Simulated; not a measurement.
# Nb2N2, r2SCAN: a self-consistent calculation at fixed positions

Program: an electronic-structure code (development build), plane waves with its own PAW datasets. The cell is a known structure type with other elements put in, at an estimated volume. It was generated, and needn't be a real material.

## Input

Lengths are in Å, energies in eV and positions fractional. Keys for the starting density, mixing and convergence are left out.

```yaml
crystal:
  lattice:
    - [4.40960599, 2.204803, 2.204803]
    - [2.204803, 4.40960599, 2.204803]
    - [2.204803, 2.204803, 4.40960599]
  atoms:
    - { symbol: Nb, position: [0.0, 0.0, 0.0], spin: 2.0 }
    - { symbol: Nb, position: [0.5, 0.5, 0.5], spin: 2.0 }
    - { symbol: "N", position: [0.25, 0.25, 0.25] }
    - { symbol: "N", position: [0.75, 0.75, 0.75] }
kpoints:
  mp_grid: { grid: [7, 7, 7], shift: [0.0, 0.0, 0.0] }
magnetization:
  spin_polarized: true
scf:
  occupations: { method: fermi_dirac }
hamiltonian:
  pseudopotentials: { kind: paw }
  xc: r2scan
basis:
  ecutwfc: 500
```

## Result

- Free energy: -9901.3438 eV per cell, -2475.3359 eV per atom (its zero depends on the PAW datasets)
- Energy extrapolated to zero smearing: -9901.3094 eV per cell
- Valence electrons: 36
- k-points at the start of the run: 44
- Spin: collinear, with every site's spin moment under 0.01 μB

Electrons near each atom are the smooth valence density's integral over a sphere (radii in Å: Nb 1.40, N 1.02). The spheres may overlap, only waves up to 11 Å⁻¹ are summed, and the values aren't ionic charges.

| Atom | Electrons |
|---|---|
| Nb 1 | 11.70 |
| Nb 2 | 11.70 |
| N 3 | 5.12 |
| N 4 | 5.12 |

Long-wave Fourier components of the smooth valence density, as its integral over the cell times exp(-iG·r), in electrons:

| h k l | d, Å | Re | Im |
|---|---|---|---|
| 2 2 2 | 2.546 | 5.15 | 0.00 |
| 0 1 1 | 2.546 | 5.15 | 0.00 |
| 1 0 1 | 2.546 | 5.15 | 0.00 |
| 1 1 0 | 2.546 | 5.15 | 0.00 |
| 1 1 2 | 2.205 | 13.7 | 0.00 |
| 2 1 1 | 2.205 | 13.7 | 0.00 |
| 1 2 1 | 2.205 | 13.7 | 0.00 |
| 3 2 3 | 1.559 | 6.37 | 0.00 |
| 3 3 2 | 1.559 | 6.37 | 0.00 |
| 2 3 3 | 1.559 | 6.37 | 0.00 |
| 0 1 -1 | 1.559 | 6.37 | 0.00 |
| 1 0 -1 | 1.559 | 6.37 | 0.00 |
| 1 -1 0 | 1.559 | 6.37 | 0.00 |
| 4 3 3 | 1.329 | 0.86 | 0.00 |

This state isn't known to be the ground state.
